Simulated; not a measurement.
# Fe2Cr4S8, r2SCAN: a self-consistent calculation at fixed positions

Program: an electronic-structure code (development build), plane waves with its own PAW datasets. The cell matches entry 9012045 of the Crystallography Open Database, at 0.980 times its volume per atom.

## Input

Lengths are in Å, energies in eV and positions fractional. Keys for the starting density, mixing and convergence are left out.

```yaml
crystal:
  lattice:
    - [0.0, 4.963668, 4.963668]
    - [4.963668, 0.0, 4.963668]
    - [4.963668, 4.963668, 0.0]
  atoms:
    - { symbol: Fe, position: [0.0, 0.0, 0.0] }
    - { symbol: Fe, position: [0.25, 0.25, 0.25] }
    - { symbol: Cr, position: [0.625, 0.625, 0.625] }
    - { symbol: Cr, position: [0.125, 0.625, 0.625] }
    - { symbol: Cr, position: [0.625, 0.625, 0.125] }
    - { symbol: Cr, position: [0.625, 0.125, 0.625] }
    - { symbol: S, position: [0.385, 0.385, 0.385] }
    - { symbol: S, position: [0.405, 0.865, 0.865] }
    - { symbol: S, position: [0.385, 0.385, 0.845] }
    - { symbol: S, position: [0.865, 0.405, 0.865] }
    - { symbol: S, position: [0.845, 0.385, 0.385] }
    - { symbol: S, position: [0.865, 0.865, 0.865] }
    - { symbol: S, position: [0.385, 0.845, 0.385] }
    - { symbol: S, position: [0.865, 0.865, 0.405] }
kpoints:
  mp_grid: { grid: [3, 3, 3], shift: [0.0, 0.0, 0.0] }
magnetization:
  spin_polarized: false
scf:
  occupations: { method: gaussian, width: 0.0903 }
  lower_state_search: "off"
hamiltonian:
  pseudopotentials: { kind: paw }
  xc: r2scan
basis:
  ecutwfc: 500
```

## Result

- Free energy: -29751.1186 eV per cell, -2125.0799 eV per atom (its zero depends on the PAW datasets)
- Energy extrapolated to zero smearing: -29751.0682 eV per cell
- Valence electrons: 136
- k-points at the start of the run: 4
- Spin: not polarised

Electrons near each atom are the smooth valence density's integral over a sphere (radii in Å: Fe 1.40, Cr 1.40, S 1.32). The spheres may overlap, only waves up to 11 Å⁻¹ are summed, and the values aren't ionic charges.

| Atom | Electrons |
|---|---|
| Fe 1 | 15.61 |
| Fe 2 | 15.61 |
| Cr 3 | 13.51 |
| Cr 4 | 13.51 |
| Cr 5 | 13.51 |
| Cr 6 | 13.51 |
| S 7 | 5.47 |
| S 8 | 5.47 |
| S 9 | 5.47 |
| S 10 | 5.47 |
| S 11 | 5.47 |
| S 12 | 5.47 |
| S 13 | 5.47 |
| S 14 | 5.47 |

Long-wave Fourier components of the smooth valence density, as its integral over the cell times exp(-iG·r), in electrons:

| h k l | d, Å | Re | Im |
|---|---|---|---|
| 0 0 1 | 5.732 | -5.53 | 5.53 |
| 0 1 0 | 5.732 | -5.53 | 5.53 |
| 1 0 0 | 5.732 | -5.53 | 5.53 |
| 1 1 1 | 5.732 | -5.53 | -5.53 |
| 1 2 1 | 3.510 | 25.0 | 0.00 |
| 2 1 1 | 3.510 | 25.0 | 0.00 |
| 0 1 -1 | 3.510 | 25.0 | 0.00 |
| 1 0 -1 | 3.510 | 25.0 | 0.00 |
| 1 1 2 | 3.510 | 25.0 | 0.00 |
| 1 -1 0 | 3.510 | 25.0 | 0.00 |
| 0 1 2 | 2.993 | 24.1 | 24.1 |
| 0 2 1 | 2.993 | 24.1 | 24.1 |
| 1 0 2 | 2.993 | 24.1 | 24.1 |
| 1 1 -1 | 2.993 | 24.1 | -24.1 |

This state isn't known to be the ground state.
